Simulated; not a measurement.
# HfRb2S6, PBE: a self-consistent calculation at fixed positions

Program: an electronic-structure code (development build), plane waves with its own PAW datasets. The cell is a known structure type with other elements put in, at an estimated volume. It was generated, and needn't be a real material.

## Input

Lengths are in Å, energies in eV and positions fractional. Keys for the starting density, mixing and convergence are left out.

```yaml
crystal:
  lattice:
    - [3.504526, 6.070014, 0.0]
    - [-3.504526, 6.070014, 0.0]
    - [0.0, 0.0, 5.484391]
  atoms:
    - { symbol: Hf, position: [0.0, 0.0, 0.0] }
    - { symbol: Rb, position: [0.3333, 0.3334, 0.692] }
    - { symbol: Rb, position: [0.6667, 0.6666, 0.308] }
    - { symbol: S, position: [0.16, 0.68, 0.198] }
    - { symbol: S, position: [0.16, 0.16, 0.198] }
    - { symbol: S, position: [0.68, 0.16, 0.198] }
    - { symbol: S, position: [0.84, 0.32, 0.802] }
    - { symbol: S, position: [0.32, 0.84, 0.802] }
    - { symbol: S, position: [0.84, 0.84, 0.802] }
kpoints:
  mp_grid: { grid: [3, 3, 4], shift: [0.0, 0.0, 0.5] }
magnetization:
  spin_polarized: false
scf:
  occupations: { method: cold, width: 0.1063 }
  lower_state_search: "off"
hamiltonian:
  pseudopotentials: { kind: paw }
  xc: pbe
basis:
  ecutwfc: 420
```

## Result

- Free energy: -27668.4165 eV per cell, -3074.2685 eV per atom (its zero depends on the PAW datasets)
- Energy extrapolated to zero smearing: -27668.4170 eV per cell
- Valence electrons: 80
- k-points at the start of the run: 12
- Spin: not polarised

Electrons near each atom are the smooth valence density's integral over a sphere (radii in Å: Hf 1.40, Rb 1.40, S 1.32). The spheres may overlap, only waves up to 11 Å⁻¹ are summed, and the values aren't ionic charges.

| Atom | Electrons |
|---|---|
| Hf 1 | 25.33 |
| Rb 2 | 7.46 |
| Rb 3 | 7.46 |
| S 4 | 5.28 |
| S 5 | 5.28 |
| S 6 | 5.28 |
| S 7 | 5.28 |
| S 8 | 5.28 |
| S 9 | 5.28 |

Long-wave Fourier components of the smooth valence density, as its integral over the cell times exp(-iG·r), in electrons:

| h k l | d, Å | Re | Im |
|---|---|---|---|
| 0 1 0 | 6.070 | 22.4 | 0.00 |
| 1 0 0 | 6.070 | 22.4 | 0.00 |
| 1 1 0 | 6.070 | 22.4 | 0.00 |
| 0 0 1 | 5.484 | 26.8 | 0.00 |
| 0 1 1 | 4.069 | 27.5 | 0.00 |
| 0 1 -1 | 4.069 | 20.6 | 0.00 |
| 1 0 1 | 4.069 | 27.5 | 0.00 |
| 1 0 -1 | 4.069 | 20.6 | 0.00 |
| 1 1 1 | 4.069 | 20.6 | 0.00 |
| 1 1 -1 | 4.069 | 27.5 | 0.00 |
| 1 -1 0 | 3.505 | 22.7 | 0.00 |
| 1 2 0 | 3.505 | 22.7 | 0.00 |
| 2 1 0 | 3.505 | 22.7 | 0.00 |
| 0 2 0 | 3.035 | 5.51 | 0.00 |

This state isn't known to be the ground state.
